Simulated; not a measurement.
# K4ZnAs2, PBE: a self-consistent calculation at fixed positions

Program: an electronic-structure code (development build), plane waves with its own PAW datasets. The cell is strained, with displaced atoms. It was generated, and needn't be a real material.

## Input

Lengths are in Å, energies in eV and positions fractional. Keys for the starting density, mixing and convergence are left out.

```yaml
crystal:
  lattice:
    - [5.906661, 0.050042, 0.043428]
    - [2.996263, 5.027207, 0.004372]
    - [3.035247, 1.661255, 9.215198]
  atoms:
    - { symbol: K, position: [0.736616, 0.865378, 0.58205], spin: 0.1429 }
    - { symbol: K, position: [0.208325, 0.243497, 0.376188], spin: 0.1429 }
    - { symbol: K, position: [0.625656, 0.61379, 0.160074], spin: 0.1429 }
    - { symbol: K, position: [0.356192, 0.39338, 0.887525], spin: 0.1429 }
    - { symbol: Zn, position: [0.04884, 0.990616, 0.999536], spin: 0.1429 }
    - { symbol: As, position: [0.946724, 0.903272, 0.255552], spin: 0.1429 }
    - { symbol: As, position: [0.076352, 0.108063, 0.745781], spin: 0.1429 }
kpoints:
  mp_grid: { grid: [4, 4, 2], shift: [0.0, 0.5, 0.0] }
magnetization:
  spin_polarized: true
scf:
  occupations: { method: fermi_dirac, width: 0.0239 }
hamiltonian:
  pseudopotentials: { kind: paw }
  xc: pbe
basis:
  ecutwfc: 420
total_charge: 1.0
```

## Result

- Free energy: -19188.7568 eV per cell, -2741.2510 eV per atom (its zero depends on the PAW datasets)
- Energy extrapolated to zero smearing: -19188.7556 eV per cell
- Valence electrons: 77
- k-points at the start of the run: 16
- Spin: collinear
- Total spin moment of the cell: about 1.0 μB

Electrons near each atom are the smooth valence density's integral over a sphere (radii in Å: K 1.40, Zn 1.40, As 1.40). The spheres may overlap, only waves up to 11 Å⁻¹ are summed, and the values aren't ionic charges. The spin moments are the program's own, from other spheres that don't overlap.

| Atom | Electrons | Spin moment, μB |
|---|---|---|
| K 1 | 7.82 | 0.01 |
| K 2 | 7.81 | 0.01 |
| K 3 | 7.81 | 0.01 |
| K 4 | 7.80 | 0.01 |
| Zn 5 | 11.26 | 0.01 |
| As 6 | 13.94 | 0.11 |
| As 7 | 13.85 | 0.22 |

Long-wave Fourier components of the smooth valence density, as its integral over the cell times exp(-iG·r), in electrons:

| h k l | d, Å | Re | Im |
|---|---|---|---|
| 0 0 1 | 9.198 | 8.22 | -3.31 |
| 1 1 1 | 5.046 | 28.0 | -4.10 |
| 1 0 0 | 4.951 | 25.6 | -5.14 |
| 0 1 0 | 4.928 | 25.2 | -1.56 |
| 1 1 0 | 4.789 | 11.0 | -1.76 |
| 1 0 1 | 4.765 | 12.1 | -6.70 |
| 0 1 1 | 4.692 | 13.1 | 2.48 |
| 0 0 2 | 4.599 | -13.5 | 1.77 |
| 1 1 2 | 4.132 | -13.4 | 2.70 |
| 0 1 -1 | 4.063 | -14.7 | -2.03 |
| 1 0 -1 | 4.043 | -6.55 | -4.43 |
| 1 0 2 | 3.755 | 7.77 | 1.51 |
| 1 1 -1 | 3.738 | 9.26 | -1.97 |
| 0 1 2 | 3.693 | 10.3 | -2.27 |

This state isn't known to be the ground state.
